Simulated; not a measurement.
# Nd2Ru2K2O6, PBE: a self-consistent calculation at fixed positions

Program: an electronic-structure code (development build), plane waves with its own PAW datasets. The cell is a known structure type with other elements put in, at an estimated volume. It was generated, and needn't be a real material.

## Input

Lengths are in Å, energies in eV and positions fractional. Keys for the starting density, mixing and convergence are left out.

```yaml
crystal:
  lattice:
    - [0.0, 3.898366, 0.0]
    - [6.525592, -1.949183, 0.0]
    - [1.881828, 0.0, -7.037823]
  atoms:
    - { symbol: Nd, position: [0.65034, 0.30068, 0.92053] }
    - { symbol: Nd, position: [0.34966, 0.69932, 0.07947] }
    - { symbol: Ru, position: [0.00657, 0.01314, 0.22218] }
    - { symbol: Ru, position: [0.99343, 0.98686, 0.77782] }
    - { symbol: K, position: [0.35705, 0.7141, 0.56401] }
    - { symbol: K, position: [0.64295, 0.2859, 0.43599] }
    - { symbol: O, position: [0.8318, 0.6636, 0.8674] }
    - { symbol: O, position: [0.1682, 0.3364, 0.1326] }
    - { symbol: O, position: [0.4937, 0.9874, 0.8019] }
    - { symbol: O, position: [0.5063, 0.0126, 0.1981] }
    - { symbol: O, position: [0.1516, 0.3032, 0.7212] }
    - { symbol: O, position: [0.8484, 0.6968, 0.2788] }
kpoints:
  mp_grid: { grid: [5, 3, 3], shift: [0.0, 0.5, 0.5] }
magnetization:
  spin_polarized: false
scf:
  occupations: { method: fermi_dirac }
  lower_state_search: "off"
hamiltonian:
  pseudopotentials: { kind: paw }
  xc: pbe
basis:
  ecutwfc: 420
```

## Result

- Free energy: -32904.5121 eV per cell, -2742.0427 eV per atom (its zero depends on the PAW datasets)
- Energy extrapolated to zero smearing: -32903.9737 eV per cell
- Valence electrons: 114
- k-points at the start of the run: 23
- Spin: not polarised

Electrons near each atom are the smooth valence density's integral over a sphere (radii in Å: Nd 1.40, Ru 1.40, K 1.40, O 0.95). The spheres may overlap, only waves up to 11 Å⁻¹ are summed, and the values aren't ionic charges.

| Atom | Electrons |
|---|---|
| Nd 1 | 11.64 |
| Nd 2 | 11.64 |
| Ru 3 | 15.56 |
| Ru 4 | 15.56 |
| K 5 | 7.92 |
| K 6 | 7.92 |
| O 7 | 5.66 |
| O 8 | 5.66 |
| O 9 | 5.77 |
| O 10 | 5.77 |
| O 11 | 5.66 |
| O 12 | 5.66 |

Long-wave Fourier components of the smooth valence density, as its integral over the cell times exp(-iG·r), in electrons:

| h k l | d, Å | Re | Im |
|---|---|---|---|
| 0 0 1 | 7.038 | 20.7 | 0.00 |
| 0 1 0 | 6.304 | 19.2 | 0.00 |
| 0 1 1 | 5.447 | 6.56 | 0.00 |
| 0 1 -1 | 4.189 | -1.67 | 0.00 |
| 1 0 0 | 3.724 | 6.49 | 0.00 |
| 1 -1 0 | 3.724 | 6.49 | 0.00 |
| 0 0 2 | 3.519 | -21.5 | 0.00 |
| 0 1 2 | 3.479 | -20.7 | 0.00 |
| 1 0 1 | 3.401 | 0.10 | 0.00 |
| 1 -1 -1 | 3.401 | 0.10 | 0.00 |
| 0 2 1 | 3.202 | -2.80 | 0.00 |
| 1 0 -1 | 3.193 | 2.65 | 0.00 |
| 1 -1 1 | 3.193 | 2.65 | 0.00 |
| 0 2 0 | 3.152 | -3.36 | 0.00 |

This state isn't known to be the ground state.
